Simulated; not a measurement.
# Ni4Si2O8, BLYP: a self-consistent calculation at fixed positions

Program: an electronic-structure code (development build), plane waves with its own PAW datasets. The cell matches entry 9005830 of the Crystallography Open Database, at 1.001 times its volume per atom.

## Input

Lengths are in Å, energies in eV and positions fractional. Keys for the starting density, mixing and convergence are left out.

```yaml
crystal:
  lattice:
    - [0.0, 4.04428945, 4.04428945]
    - [4.04428945, 0.0, 4.04428945]
    - [4.04428945, 4.04428945, 0.0]
  atoms:
    - { symbol: Ni, position: [0.625, 0.625, 0.625], spin: 2.0 }
    - { symbol: Ni, position: [0.125, 0.625, 0.625], spin: 2.0 }
    - { symbol: Ni, position: [0.625, 0.625, 0.125], spin: 2.0 }
    - { symbol: Ni, position: [0.625, 0.125, 0.625], spin: 2.0 }
    - { symbol: Si, position: [0.0, 0.0, 0.0] }
    - { symbol: Si, position: [0.25, 0.25, 0.25] }
    - { symbol: O, position: [0.3678, 0.3678, 0.3678] }
    - { symbol: O, position: [0.3534, 0.8822, 0.8822] }
    - { symbol: O, position: [0.3678, 0.3678, 0.8966] }
    - { symbol: O, position: [0.8822, 0.3534, 0.8822] }
    - { symbol: O, position: [0.8966, 0.3678, 0.3678] }
    - { symbol: O, position: [0.8822, 0.8822, 0.8822] }
    - { symbol: O, position: [0.3678, 0.8966, 0.3678] }
    - { symbol: O, position: [0.8822, 0.8822, 0.3534] }
kpoints:
  mp_grid: { grid: [4, 4, 4], shift: [0.0, 0.0, 0.0] }
magnetization:
  spin_polarized: true
scf:
  occupations: { method: gaussian, width: 0.0108 }
hamiltonian:
  pseudopotentials: { kind: paw }
  xc: blyp
basis:
  ecutwfc: 420
```

## Result

- Free energy: -29229.0365 eV per cell, -2087.7883 eV per atom (its zero depends on the PAW datasets)
- Energy extrapolated to zero smearing: -29229.0365 eV per cell
- Valence electrons: 128
- k-points at the start of the run: 8
- Spin: collinear
- Total spin moment of the cell: about 8.0 μB

Electrons near each atom are the smooth valence density's integral over a sphere (radii in Å: Ni 1.38, Si 1.40, O 0.95). The spheres may overlap, only waves up to 11 Å⁻¹ are summed, and the values aren't ionic charges. The spin moments are the program's own, from other spheres that don't overlap.

| Atom | Electrons | Spin moment, μB |
|---|---|---|
| Ni 1 | 17.58 | 1.57 |
| Ni 2 | 17.58 | 1.57 |
| Ni 3 | 17.58 | 1.57 |
| Ni 4 | 17.58 | 1.57 |
| Si 5 | 6.79 | 0.01 |
| Si 6 | 6.79 | 0.01 |
| O 7 | 5.86 | 0.16 |
| O 8 | 5.86 | 0.16 |
| O 9 | 5.86 | 0.16 |
| O 10 | 5.86 | 0.16 |
| O 11 | 5.86 | 0.16 |
| O 12 | 5.86 | 0.16 |
| O 13 | 5.86 | 0.16 |
| O 14 | 5.86 | 0.16 |

Long-wave Fourier components of the smooth valence density, as its integral over the cell times exp(-iG·r), in electrons:

| h k l | d, Å | Re | Im |
|---|---|---|---|
| 0 0 1 | 4.670 | -18.0 | 18.0 |
| 0 1 0 | 4.670 | -18.0 | 18.0 |
| 1 0 0 | 4.670 | -18.0 | 18.0 |
| 1 1 1 | 4.670 | -18.0 | -18.0 |
| 1 2 1 | 2.860 | 1.81 | 0.00 |
| 2 1 1 | 2.860 | 1.81 | 0.00 |
| 0 1 -1 | 2.860 | 1.81 | 0.00 |
| 1 0 -1 | 2.860 | 1.81 | 0.00 |
| 1 1 2 | 2.860 | 1.81 | 0.00 |
| 1 -1 0 | 2.860 | 1.81 | 0.00 |
| 0 1 2 | 2.439 | 18.1 | 18.1 |
| 0 2 1 | 2.439 | 18.1 | 18.1 |
| 1 0 2 | 2.439 | 18.1 | 18.1 |
| 1 1 -1 | 2.439 | 18.1 | -18.1 |

This state isn't known to be the ground state.
